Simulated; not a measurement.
# Sb2Cl6Re, PBE: a self-consistent calculation at fixed positions

Program: an electronic-structure code (development build), plane waves with its own PAW datasets. The cell is a known structure type with other elements put in, at an estimated volume. It was generated, and needn't be a real material.

## Input

Lengths are in Å, energies in eV and positions fractional. Keys for the starting density, mixing and convergence are left out.

```yaml
crystal:
  lattice:
    - [0.0, 4.941045, 4.941045]
    - [4.941045, 0.0, 4.941045]
    - [4.941045, 4.941045, 0.0]
  atoms:
    - { symbol: Sb, position: [0.25, 0.25, 0.25] }
    - { symbol: Sb, position: [0.75, 0.75, 0.75] }
    - { symbol: Cl, position: [0.7698, 0.2302, 0.2302] }
    - { symbol: Cl, position: [0.2302, 0.7698, 0.2302] }
    - { symbol: Cl, position: [0.2302, 0.7698, 0.7698] }
    - { symbol: Cl, position: [0.7698, 0.2302, 0.7698] }
    - { symbol: Cl, position: [0.2302, 0.2302, 0.7698] }
    - { symbol: Cl, position: [0.7698, 0.7698, 0.2302] }
    - { symbol: Re, position: [0.0, 0.0, 0.0] }
kpoints:
  mp_grid: { grid: [3, 3, 3], shift: [0.0, 0.0, 0.0] }
magnetization:
  spin_polarized: false
scf:
  occupations: { method: gaussian, width: 0.0403 }
  lower_state_search: "off"
hamiltonian:
  pseudopotentials: { kind: paw }
  xc: pbe
basis:
  ecutwfc: 420
```

## Result

- Free energy: -30314.8695 eV per cell, -3368.3188 eV per atom (its zero depends on the PAW datasets)
- Energy extrapolated to zero smearing: -30314.8562 eV per cell
- Valence electrons: 87
- k-points at the start of the run: 4
- Spin: not polarised

Electrons near each atom are the smooth valence density's integral over a sphere (radii in Å: Sb 1.40, Cl 1.28, Re 1.40). The spheres may overlap, only waves up to 11 Å⁻¹ are summed, and the values aren't ionic charges.

| Atom | Electrons |
|---|---|
| Sb 1 | 12.66 |
| Sb 2 | 12.66 |
| Cl 3 | 6.25 |
| Cl 4 | 6.25 |
| Cl 5 | 6.25 |
| Cl 6 | 6.25 |
| Cl 7 | 6.25 |
| Cl 8 | 6.25 |
| Re 9 | 14.09 |

Long-wave Fourier components of the smooth valence density, as its integral over the cell times exp(-iG·r), in electrons:

| h k l | d, Å | Re | Im |
|---|---|---|---|
| 0 0 1 | 5.705 | 16.7 | 0.00 |
| 0 1 0 | 5.705 | 16.7 | 0.00 |
| 1 0 0 | 5.705 | 16.7 | 0.00 |
| 1 1 1 | 5.705 | 16.7 | 0.00 |
| 0 1 1 | 4.941 | -0.80 | 0.00 |
| 1 0 1 | 4.941 | -0.80 | 0.00 |
| 1 1 0 | 4.941 | -0.80 | 0.00 |
| 0 1 -1 | 3.494 | 21.1 | 0.00 |
| 1 0 -1 | 3.494 | 21.1 | 0.00 |
| 1 1 2 | 3.494 | 21.1 | 0.00 |
| 1 2 1 | 3.494 | 21.1 | 0.00 |
| 1 -1 0 | 3.494 | 21.1 | 0.00 |
| 2 1 1 | 3.494 | 21.1 | 0.00 |
| 0 1 2 | 2.980 | 7.30 | 0.00 |

This state isn't known to be the ground state.
